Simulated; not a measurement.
# Ru4Se6Si2, a composed functional: a self-consistent calculation at fixed positions

Program: an electronic-structure code (development build), plane waves with its own PAW datasets. The cell is a known structure type with other elements put in, at an estimated volume. It was generated, and needn't be a real material.

## Input

Lengths are in Å, energies in eV and positions fractional. Keys for the starting density, mixing and convergence are left out.

```yaml
crystal:
  lattice:
    - [0.0, 6.13328, 0.0]
    - [5.910788, -3.06664, 0.0]
    - [-1.008274, 3.06664, -6.962649]
  atoms:
    - { symbol: Ru, position: [0.5803, 0.79896, 0.63836] }
    - { symbol: Ru, position: [0.4197, 0.20104, 0.36164] }
    - { symbol: Ru, position: [0.80583, 0.42356, 0.8119] }
    - { symbol: Ru, position: [0.19417, 0.57644, 0.1881] }
    - { symbol: Se, position: [0.1122, 0.8323, 0.6079] }
    - { symbol: Se, position: [0.8878, 0.1677, 0.3921] }
    - { symbol: Se, position: [0.2874, 0.3531, 0.7783] }
    - { symbol: Se, position: [0.7126, 0.6469, 0.2217] }
    - { symbol: Se, position: [0.2346, 0.0, 0.0] }
    - { symbol: Se, position: [0.7654, 0.0, 0.0] }
    - { symbol: Si, position: [0.1155, 0.0527, 0.8217] }
    - { symbol: Si, position: [0.8845, 0.9473, 0.1783] }
kpoints:
  mp_grid: { grid: [4, 3, 3], shift: [0.0, 0.5, 0.5] }
magnetization:
  spin_polarized: false
scf:
  occupations: { method: cold, width: 0.0136 }
  lower_state_search: "off"
hamiltonian:
  pseudopotentials: { kind: paw }
  xc: { exchange: { pbe: 0.6, slater: 0.4 }, correlation: pbe }
basis:
  ecutwfc: 420
```

## Result

- Free energy: -56970.8050 eV per cell, -4747.5671 eV per atom (its zero depends on the PAW datasets)
- Energy extrapolated to zero smearing: -56970.8049 eV per cell
- Valence electrons: 168
- k-points at the start of the run: 19
- Spin: not polarised

Electrons near each atom are the smooth valence density's integral over a sphere (radii in Å: Ru 1.40, Se 1.40, Si 1.40). The spheres may overlap, only waves up to 11 Å⁻¹ are summed, and the values aren't ionic charges.

| Atom | Electrons |
|---|---|
| Ru 1 | 14.55 |
| Ru 2 | 14.55 |
| Ru 3 | 14.54 |
| Ru 4 | 14.54 |
| Se 5 | 15.38 |
| Se 6 | 15.38 |
| Se 7 | 15.40 |
| Se 8 | 15.40 |
| Se 9 | 15.78 |
| Se 10 | 15.78 |
| Si 11 | 6.71 |
| Si 12 | 6.71 |

Long-wave Fourier components of the smooth valence density, as its integral over the cell times exp(-iG·r), in electrons:

| h k l | d, Å | Re | Im |
|---|---|---|---|
| 0 0 1 | 6.963 | 6.76 | 0.00 |
| 0 1 0 | 5.850 | 14.6 | 0.00 |
| 1 0 0 | 5.179 | 7.06 | 0.00 |
| 1 -1 1 | 5.179 | 7.06 | 0.00 |
| 1 0 1 | 4.950 | 12.9 | 0.00 |
| 1 -1 0 | 4.950 | 12.9 | 0.00 |
| 0 1 -1 | 4.833 | 1.86 | 0.00 |
| 0 1 1 | 4.193 | 2.00 | 0.00 |
| 1 0 -1 | 3.651 | -3.60 | 0.00 |
| 1 -1 2 | 3.651 | -3.60 | 0.00 |
| 0 0 2 | 3.481 | -14.3 | 0.00 |
| 1 0 2 | 3.418 | -1.59 | 0.00 |
| 1 -1 -1 | 3.418 | -1.59 | 0.00 |
| 1 1 0 | 3.293 | -1.86 | 0.00 |

This state isn't known to be the ground state.
